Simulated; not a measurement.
# Br4Zn8Si4, r2SCAN: a self-consistent calculation at fixed positions

Program: an electronic-structure code (development build), plane waves with its own PAW datasets. The cell is a known structure type with other elements put in, at an estimated volume. It was generated, and needn't be a real material.

## Input

Lengths are in Å, energies in eV and positions fractional. Keys for the starting density, mixing and convergence are left out.

```yaml
crystal:
  lattice:
    - [6.510568, 0.0, 0.0]
    - [0.0, 8.004797, 0.0]
    - [0.0, 0.0, 6.376631]
  atoms:
    - { symbol: Br, position: [0.41911, 0.37961, 0.37573] }
    - { symbol: Br, position: [0.58089, 0.62039, 0.87573] }
    - { symbol: Br, position: [0.08089, 0.87961, 0.87573] }
    - { symbol: Br, position: [0.91911, 0.12039, 0.37573] }
    - { symbol: Zn, position: [0.63142, 0.68223, 0.344] }
    - { symbol: Zn, position: [0.36858, 0.31777, 0.844] }
    - { symbol: Zn, position: [0.86858, 0.18223, 0.844] }
    - { symbol: Zn, position: [0.13142, 0.81777, 0.344] }
    - { symbol: Zn, position: [0.482, 0.96882, 0.6555] }
    - { symbol: Zn, position: [0.518, 0.03118, 0.1555] }
    - { symbol: Zn, position: [0.018, 0.46882, 0.1555] }
    - { symbol: Zn, position: [0.982, 0.53118, 0.6555] }
    - { symbol: Si, position: [0.432, 0.8735, 0.3745] }
    - { symbol: Si, position: [0.568, 0.1265, 0.8745] }
    - { symbol: Si, position: [0.068, 0.3735, 0.8745] }
    - { symbol: Si, position: [0.932, 0.6265, 0.3745] }
kpoints:
  mp_grid: { grid: [3, 3, 3], shift: [0.0, 0.0, 0.0] }
magnetization:
  spin_polarized: false
scf:
  occupations: { method: fermi_dirac, width: 0.0961 }
  lower_state_search: "off"
hamiltonian:
  pseudopotentials: { kind: paw }
  xc: r2scan
basis:
  ecutwfc: 500
```

## Result

- Free energy: -40318.6526 eV per cell, -2519.9158 eV per atom (its zero depends on the PAW datasets)
- Energy extrapolated to zero smearing: -40318.4668 eV per cell
- Valence electrons: 140
- k-points at the start of the run: 8
- Spin: not polarised

Electrons near each atom are the smooth valence density's integral over a sphere (radii in Å: Br 1.40, Zn 1.40, Si 1.40). The spheres may overlap, only waves up to 11 Å⁻¹ are summed, and the values aren't ionic charges.

| Atom | Electrons |
|---|---|
| Br 1 | 6.04 |
| Br 2 | 6.04 |
| Br 3 | 6.04 |
| Br 4 | 6.04 |
| Zn 5 | 11.73 |
| Zn 6 | 11.73 |
| Zn 7 | 11.73 |
| Zn 8 | 11.73 |
| Zn 9 | 11.85 |
| Zn 10 | 11.85 |
| Zn 11 | 11.85 |
| Zn 12 | 11.85 |
| Si 13 | 4.83 |
| Si 14 | 4.83 |
| Si 15 | 4.83 |
| Si 16 | 4.83 |

Long-wave Fourier components of the smooth valence density, as its integral over the cell times exp(-iG·r), in electrons:

| h k l | d, Å | Re | Im |
|---|---|---|---|
| 1 1 0 | 5.051 | -22.4 | 0.00 |
| 1 -1 0 | 5.051 | -22.4 | 0.00 |
| 0 1 1 | 4.988 | 19.9 | -20.6 |
| 0 1 -1 | 4.988 | -19.9 | -20.6 |
| 0 2 0 | 4.002 | 10.9 | 0.00 |
| 1 1 1 | 3.959 | -3.56 | 6.18 |
| 1 1 -1 | 3.959 | 3.56 | 6.18 |
| 1 -1 1 | 3.959 | -3.56 | 6.18 |
| 1 -1 -1 | 3.959 | 3.56 | 6.18 |
| 1 2 0 | 3.410 | 30.8 | 0.00 |
| 1 -2 0 | 3.410 | -30.8 | 0.00 |
| 2 0 0 | 3.255 | 42.0 | 0.00 |
| 0 0 2 | 3.188 | -25.8 | 18.2 |
| 2 1 0 | 3.015 | 33.2 | 0.00 |

This state isn't known to be the ground state.
